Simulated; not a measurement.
# Sn4Ga2Nb10, a composed functional: a self-consistent calculation at fixed positions

Program: an electronic-structure code (development build), plane waves with its own PAW datasets. The cell matches entry 2020043 of the Crystallography Open Database, at 1.028 times its volume per atom.

## Input

Lengths are in Å, energies in eV and positions fractional. Keys for the starting density, mixing and convergence are left out.

```yaml
crystal:
  lattice:
    - [0.0, 0.0, 5.225693]
    - [5.342784, -5.342784, 2.612846]
    - [5.342784, 5.342784, -2.612846]
  atoms:
    - { symbol: Sn, position: [0.668, 0.5, 0.836] }
    - { symbol: Sn, position: [0.168, 0.164, 0.5] }
    - { symbol: Sn, position: [0.332, 0.5, 0.164] }
    - { symbol: Sn, position: [0.832, 0.836, 0.5] }
    - { symbol: Ga, position: [0.25, 0.0, 0.0] }
    - { symbol: Ga, position: [0.75, 0.0, 0.0] }
    - { symbol: Nb, position: [0.75, 0.5, 0.5] }
    - { symbol: Nb, position: [0.25, 0.5, 0.5] }
    - { symbol: Nb, position: [0.2204, 0.852, 0.2928] }
    - { symbol: Nb, position: [0.0724, 0.7072, 0.852] }
    - { symbol: Nb, position: [0.7796, 0.148, 0.7072] }
    - { symbol: Nb, position: [0.9276, 0.2928, 0.148] }
    - { symbol: Nb, position: [0.2796, 0.2928, 0.852] }
    - { symbol: Nb, position: [0.4276, 0.852, 0.7072] }
    - { symbol: Nb, position: [0.7204, 0.7072, 0.148] }
    - { symbol: Nb, position: [0.5724, 0.148, 0.2928] }
kpoints:
  mp_grid: { grid: [4, 3, 3], shift: [0.0, 0.5, 0.5] }
magnetization:
  spin_polarized: false
scf:
  occupations: { method: fermi_dirac, width: 0.0553 }
  lower_state_search: "off"
hamiltonian:
  pseudopotentials: { kind: paw }
  xc: { exchange: rpw86, correlation: pbe }
basis:
  ecutwfc: 420
```

## Result

- Free energy: -77846.4879 eV per cell, -4865.4055 eV per atom (its zero depends on the PAW datasets)
- Energy extrapolated to zero smearing: -77846.4388 eV per cell
- Valence electrons: 212
- k-points at the start of the run: 14
- Spin: not polarised

Electrons near each atom are the smooth valence density's integral over a sphere (radii in Å: Sn 1.40, Ga 1.40, Nb 1.40). The spheres may overlap, only waves up to 11 Å⁻¹ are summed, and the values aren't ionic charges.

| Atom | Electrons |
|---|---|
| Sn 1 | 12.64 |
| Sn 2 | 12.64 |
| Sn 3 | 12.64 |
| Sn 4 | 12.64 |
| Ga 5 | 12.46 |
| Ga 6 | 12.46 |
| Nb 7 | 11.48 |
| Nb 8 | 11.48 |
| Nb 9 | 11.26 |
| Nb 10 | 11.26 |
| Nb 11 | 11.26 |
| Nb 12 | 11.26 |
| Nb 13 | 11.26 |
| Nb 14 | 11.26 |
| Nb 15 | 11.26 |
| Nb 16 | 11.26 |

Long-wave Fourier components of the smooth valence density, as its integral over the cell times exp(-iG·r), in electrons:

| h k l | d, Å | Re | Im |
|---|---|---|---|
| 0 0 1 | 7.556 | 4.21 | 0.00 |
| 0 1 0 | 7.556 | 4.21 | 0.00 |
| 0 1 1 | 5.343 | 6.77 | 0.00 |
| 0 1 -1 | 5.343 | 6.77 | 0.00 |
| 0 0 2 | 3.778 | 8.78 | 0.00 |
| 0 2 0 | 3.778 | 8.78 | 0.00 |
| 1 0 1 | 3.526 | -8.04 | 0.00 |
| 1 1 1 | 3.526 | 8.04 | 0.00 |
| 1 -1 0 | 3.526 | 8.04 | 0.00 |
| 1 -1 -1 | 3.526 | -8.04 | 0.00 |
| 1 0 -2 | 3.526 | 8.04 | 0.00 |
| 1 1 -2 | 3.526 | -8.04 | 0.00 |
| 1 2 0 | 3.526 | -8.04 | 0.00 |
| 1 2 -1 | 3.526 | 8.04 | 0.00 |

This state isn't known to be the ground state.
